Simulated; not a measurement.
# Yb4Si8Ni4, r2SCAN: a self-consistent calculation at fixed positions

Program: an electronic-structure code (development build), plane waves with its own PAW datasets. The cell is a known structure type with other elements put in, at an estimated volume. It was generated, and needn't be a real material.

## Input

Lengths are in Å, energies in eV and positions fractional. Keys for the starting density, mixing and convergence are left out.

```yaml
crystal:
  lattice:
    - [0.0, 8.21357, 0.0]
    - [3.989493, 0.0, 0.0]
    - [1.994746, 4.106785, -7.6754]
  atoms:
    - { symbol: Yb, position: [0.29667, 0.29667, 0.40666] }
    - { symbol: Yb, position: [0.70333, 0.70333, 0.59334] }
    - { symbol: Yb, position: [0.73885, 0.5, 0.0] }
    - { symbol: Yb, position: [0.26115, 0.5, 0.0] }
    - { symbol: Si, position: [0.6464, 0.30344, 0.39312] }
    - { symbol: Si, position: [0.96048, 0.30344, 0.39312] }
    - { symbol: Si, position: [0.3536, 0.69656, 0.60688] }
    - { symbol: Si, position: [0.03952, 0.69656, 0.60688] }
    - { symbol: Si, position: [0.07936, 0.07936, 0.84128] }
    - { symbol: Si, position: [0.92064, 0.92064, 0.15872] }
    - { symbol: Si, position: [0.42308, 0.92308, 0.15384] }
    - { symbol: Si, position: [0.57692, 0.07692, 0.84616] }
    - { symbol: Ni, position: [0.39905, 0.14754, 0.70492] }
    - { symbol: Ni, position: [0.89603, 0.14754, 0.70492] }
    - { symbol: Ni, position: [0.60095, 0.85246, 0.29508] }
    - { symbol: Ni, position: [0.10397, 0.85246, 0.29508] }
kpoints:
  mp_grid: { grid: [3, 5, 3], shift: [0.0, 0.5, 0.5] }
magnetization:
  spin_polarized: false
scf:
  occupations: { method: fermi_dirac }
  lower_state_search: standard
hamiltonian:
  pseudopotentials: { kind: paw }
  xc: r2scan
basis:
  ecutwfc: 500
```

## Result

- Free energy: -83728.0238 eV per cell, -5233.0015 eV per atom (its zero depends on the PAW datasets)
- Energy extrapolated to zero smearing: -83727.7600 eV per cell
- Valence electrons: 200
- k-points at the start of the run: 16
- Spin: not polarised

Electrons near each atom are the smooth valence density's integral over a sphere (radii in Å: Yb 1.40, Si 1.40, Ni 1.38). The spheres may overlap, only waves up to 11 Å⁻¹ are summed, and the values aren't ionic charges.

| Atom | Electrons |
|---|---|
| Yb 1 | 22.31 |
| Yb 2 | 22.31 |
| Yb 3 | 22.04 |
| Yb 4 | 22.04 |
| Si 5 | 3.63 |
| Si 6 | 3.63 |
| Si 7 | 3.63 |
| Si 8 | 3.63 |
| Si 9 | 3.38 |
| Si 10 | 3.38 |
| Si 11 | 3.67 |
| Si 12 | 3.67 |
| Ni 13 | 18.24 |
| Ni 14 | 18.24 |
| Ni 15 | 18.24 |
| Ni 16 | 18.24 |

Long-wave Fourier components of the smooth valence density, as its integral over the cell times exp(-iG·r), in electrons:

| h k l | d, Å | Re | Im |
|---|---|---|---|
| 0 0 1 | 7.675 | -14.8 | 0.00 |
| 1 0 0 | 7.242 | -14.1 | 0.00 |
| 1 0 1 | 7.242 | -14.1 | 0.00 |
| 1 0 2 | 4.343 | 23.8 | 0.00 |
| 1 0 -1 | 4.343 | 23.8 | 0.00 |
| 2 0 1 | 4.107 | -56.2 | 0.00 |
| 0 1 0 | 3.861 | -7.63 | 0.00 |
| 0 1 1 | 3.861 | -7.63 | 0.00 |
| 0 0 2 | 3.838 | -0.48 | 0.00 |
| 2 0 0 | 3.621 | -43.9 | 0.00 |
| 2 0 2 | 3.621 | -43.9 | 0.00 |
| 1 1 1 | 3.589 | 34.5 | 0.00 |
| 1 -1 0 | 3.589 | 34.5 | 0.00 |
| 1 1 0 | 3.251 | -23.9 | 0.00 |

This state isn't known to be the ground state.
